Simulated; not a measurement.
# ScH3, a composed functional: a self-consistent calculation at fixed positions

Program: an electronic-structure code (development build), plane waves with its own PAW datasets. The cell is a known structure type with other elements put in, at an estimated volume. It was generated, and needn't be a real material.

## Input

Lengths are in Å, energies in eV and positions fractional. Keys for the starting density, mixing and convergence are left out.

```yaml
crystal:
  lattice:
    - [3.282483, 0.0, 0.0]
    - [0.0, 3.282483, 0.0]
    - [0.0, 0.0, 3.282483]
  atoms:
    - { symbol: Sc, position: [0.0, 0.0, 0.0] }
    - { symbol: H, position: [0.0, 0.5, 0.5] }
    - { symbol: H, position: [0.5, 0.0, 0.5] }
    - { symbol: H, position: [0.5, 0.5, 0.0] }
kpoints:
  mp_grid: { grid: [4, 4, 4], shift: [0, 0, 0] }
magnetization:
  spin_polarized: false
scf:
  occupations: { method: fermi_dirac }
hamiltonian:
  pseudopotentials: { kind: paw }
  xc: { exchange: pbe, correlation: pbe, exx: { coeff: 0.129 } }
basis:
  ecutwfc: 420
```

## Result

The hybrid ran on the mesh above. Its free energy and density were then corrected to a 6×6×6 mesh, by adding the change that a PBE run showed between the two meshes.

- Free energy: -2184.6958 eV per cell, -546.1740 eV per atom (its zero depends on the PAW datasets)
- Valence electrons: 14
- k-points at the start of the run: 10
- Spin: not polarised

Electrons near each atom are the smooth valence density's integral over a sphere (radii in Å: Sc 1.40, H 0.66). The spheres may overlap, only waves up to 11 Å⁻¹ are summed, and the values aren't ionic charges.

| Atom | Electrons |
|---|---|
| Sc 1 | 9.33 |
| H 2 | 0.61 |
| H 3 | 0.61 |
| H 4 | 0.61 |

Long-wave Fourier components of the smooth valence density, as its integral over the cell times exp(-iG·r), in electrons:

| h k l | d, Å | Re | Im |
|---|---|---|---|
| 0 0 1 | 3.283 | 5.87 | 0.00 |
| 0 1 0 | 3.283 | 5.87 | 0.00 |
| 1 0 0 | 3.283 | 5.87 | 0.00 |
| 0 1 1 | 2.321 | 4.34 | 0.00 |
| 0 1 -1 | 2.321 | 4.34 | 0.00 |
| 1 0 1 | 2.321 | 4.34 | 0.00 |
| 1 0 -1 | 2.321 | 4.34 | 0.00 |
| 1 1 0 | 2.321 | 4.34 | 0.00 |
| 1 -1 0 | 2.321 | 4.34 | 0.00 |
| 1 1 1 | 1.895 | 4.97 | 0.00 |
| 1 1 -1 | 1.895 | 4.97 | 0.00 |
| 1 -1 1 | 1.895 | 4.97 | 0.00 |
| 1 -1 -1 | 1.895 | 4.97 | 0.00 |
| 0 0 2 | 1.641 | 3.82 | 0.00 |

This state isn't known to be the ground state.
